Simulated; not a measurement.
# Se4I4As4, a composed functional: a self-consistent calculation at fixed positions

Program: an electronic-structure code (development build), plane waves with its own PAW datasets. The cell is disordered. It was generated, and needn't be a real material.

## Input

Lengths are in Å, energies in eV and positions fractional. Keys for the starting density, mixing and convergence are left out.

```yaml
crystal:
  lattice:
    - [7.428921, 0.192811, 0.911465]
    - [-0.633428, 7.303736, 0.273932]
    - [-0.395008, 0.056926, 7.539859]
  atoms:
    - { symbol: Se, position: [0.11234, 0.55598, 0.869311] }
    - { symbol: Se, position: [0.839575, 0.327177, 0.180621] }
    - { symbol: Se, position: [0.89632, 0.307634, 0.614277] }
    - { symbol: Se, position: [0.062212, 0.920796, 0.610771] }
    - { symbol: I, position: [0.255128, 0.240506, 0.336711] }
    - { symbol: I, position: [0.11071, 0.665549, 0.287618] }
    - { symbol: I, position: [0.66441, 0.894546, 0.807323] }
    - { symbol: I, position: [0.247634, 0.996563, 0.969111] }
    - { symbol: As, position: [0.437852, 0.339347, 0.707953] }
    - { symbol: As, position: [0.682256, 0.629758, 0.46174] }
    - { symbol: As, position: [0.505774, 0.561744, 0.096842] }
    - { symbol: As, position: [0.582088, 0.971394, 0.234105] }
kpoints:
  mp_grid: { grid: [3, 3, 3], shift: [0.0, 0.5, 0.5] }
magnetization:
  spin_polarized: false
scf:
  occupations: { method: fermi_dirac }
  lower_state_search: "off"
hamiltonian:
  pseudopotentials: { kind: paw }
  xc: { exchange: { pbe: 0.79, b88: 0.21 }, correlation: lyp }
basis:
  ecutwfc: 420
```

## Result

- Free energy: -71363.9543 eV per cell, -5946.9962 eV per atom (its zero depends on the PAW datasets)
- Energy extrapolated to zero smearing: -71363.7572 eV per cell
- Valence electrons: 192
- k-points at the start of the run: 14
- Spin: not polarised

Electrons near each atom are the smooth valence density's integral over a sphere (radii in Å: Se 1.40, I 1.40, As 1.40). The spheres may overlap, only waves up to 11 Å⁻¹ are summed, and the values aren't ionic charges.

| Atom | Electrons |
|---|---|
| Se 1 | 14.57 |
| Se 2 | 14.59 |
| Se 3 | 14.58 |
| Se 4 | 14.58 |
| I 5 | 14.93 |
| I 6 | 14.98 |
| I 7 | 14.95 |
| I 8 | 14.97 |
| As 9 | 13.42 |
| As 10 | 13.49 |
| As 11 | 13.45 |
| As 12 | 13.47 |

Long-wave Fourier components of the smooth valence density, as its integral over the cell times exp(-iG·r), in electrons:

| h k l | d, Å | Re | Im |
|---|---|---|---|
| 0 0 1 | 7.521 | -1.55 | -5.58 |
| 1 0 0 | 7.456 | 4.19 | -6.43 |
| 0 1 0 | 7.314 | -8.48 | -1.07 |
| 1 0 1 | 5.499 | -16.2 | -4.79 |
| 0 1 1 | 5.389 | 2.66 | 18.4 |
| 1 -1 0 | 5.383 | -2.74 | -2.63 |
| 1 0 -1 | 5.112 | -15.5 | -20.4 |
| 0 1 -1 | 5.109 | 4.35 | -1.40 |
| 1 1 0 | 5.074 | -9.26 | -7.48 |
| 1 -1 1 | 4.405 | -19.9 | 21.9 |
| 1 1 1 | 4.386 | -14.2 | 7.55 |
| 1 -1 -1 | 4.350 | -20.9 | -3.30 |
| 1 1 -1 | 4.047 | 13.4 | -4.25 |
| 0 0 2 | 3.761 | -25.8 | -6.22 |

This state isn't known to be the ground state.
